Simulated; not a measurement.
# Ce2Cr2Ge6, revPBE: a self-consistent calculation at fixed positions

Program: an electronic-structure code (development build), plane waves with its own PAW datasets. The cell is disordered. It was generated, and needn't be a real material.

## Input

Lengths are in Å, energies in eV and positions fractional. Keys for the starting density, mixing and convergence are left out.

```yaml
crystal:
  lattice:
    - [6.052947, 0.735628, 0.797378]
    - [0.857602, 5.982617, 0.155152]
    - [-0.330009, 0.026911, 5.632663]
  atoms:
    - { symbol: Ce, position: [0.308194, 0.164881, 0.856264] }
    - { symbol: Ce, position: [0.768901, 0.511994, 0.780648] }
    - { symbol: Cr, position: [0.779397, 0.054816, 0.449269] }
    - { symbol: Cr, position: [0.103413, 0.27732, 0.370663] }
    - { symbol: Ge, position: [0.776423, 0.987857, 0.001467] }
    - { symbol: Ge, position: [0.774656, 0.654417, 0.27693] }
    - { symbol: Ge, position: [0.377228, 0.870982, 0.287125] }
    - { symbol: Ge, position: [0.291387, 0.640106, 0.656192] }
    - { symbol: Ge, position: [0.472954, 0.40775, 0.301723] }
    - { symbol: Ge, position: [0.127459, 0.699069, 0.076231] }
kpoints:
  mp_grid: { grid: [3, 3, 3], shift: [0.5, 0.5, 0.0] }
magnetization:
  spin_polarized: false
scf:
  occupations: { method: fermi_dirac }
  lower_state_search: "off"
hamiltonian:
  pseudopotentials: { kind: paw }
  xc: revpbe
basis:
  ecutwfc: 420
```

## Result

- Free energy: -45717.9890 eV per cell, -4571.7989 eV per atom (its zero depends on the PAW datasets)
- Energy extrapolated to zero smearing: -45717.6950 eV per cell
- Valence electrons: 136
- k-points at the start of the run: 14
- Spin: not polarised

Electrons near each atom are the smooth valence density's integral over a sphere (radii in Å: Ce 1.40, Cr 1.40, Ge 1.40). The spheres may overlap, only waves up to 11 Å⁻¹ are summed, and the values aren't ionic charges.

| Atom | Electrons |
|---|---|
| Ce 1 | 9.40 |
| Ce 2 | 9.37 |
| Cr 3 | 13.12 |
| Cr 4 | 13.23 |
| Ge 5 | 13.08 |
| Ge 6 | 13.31 |
| Ge 7 | 13.11 |
| Ge 8 | 13.05 |
| Ge 9 | 13.07 |
| Ge 10 | 13.18 |

Long-wave Fourier components of the smooth valence density, as its integral over the cell times exp(-iG·r), in electrons:

| h k l | d, Å | Re | Im |
|---|---|---|---|
| 1 0 0 | 5.921 | -1.73 | -1.91 |
| 0 1 0 | 5.836 | -3.16 | 11.2 |
| 0 0 1 | 5.628 | -5.47 | -28.6 |
| 1 1 0 | 4.833 | 3.30 | 11.3 |
| 1 0 1 | 4.228 | 9.88 | 4.41 |
| 0 1 1 | 4.057 | 10.4 | 8.84 |
| 0 1 -1 | 4.044 | 2.70 | 14.3 |
| 1 0 -1 | 3.945 | 2.12 | -0.22 |
| 1 1 1 | 3.779 | -7.77 | 18.0 |
| 1 -1 0 | 3.702 | 0.41 | 12.1 |
| 1 1 -1 | 3.564 | -1.41 | 6.10 |
| 1 -1 1 | 3.153 | -5.57 | -22.0 |
| 1 -1 -1 | 3.036 | -1.87 | -6.88 |
| 2 1 0 | 2.971 | -19.5 | -6.23 |

This state isn't known to be the ground state.
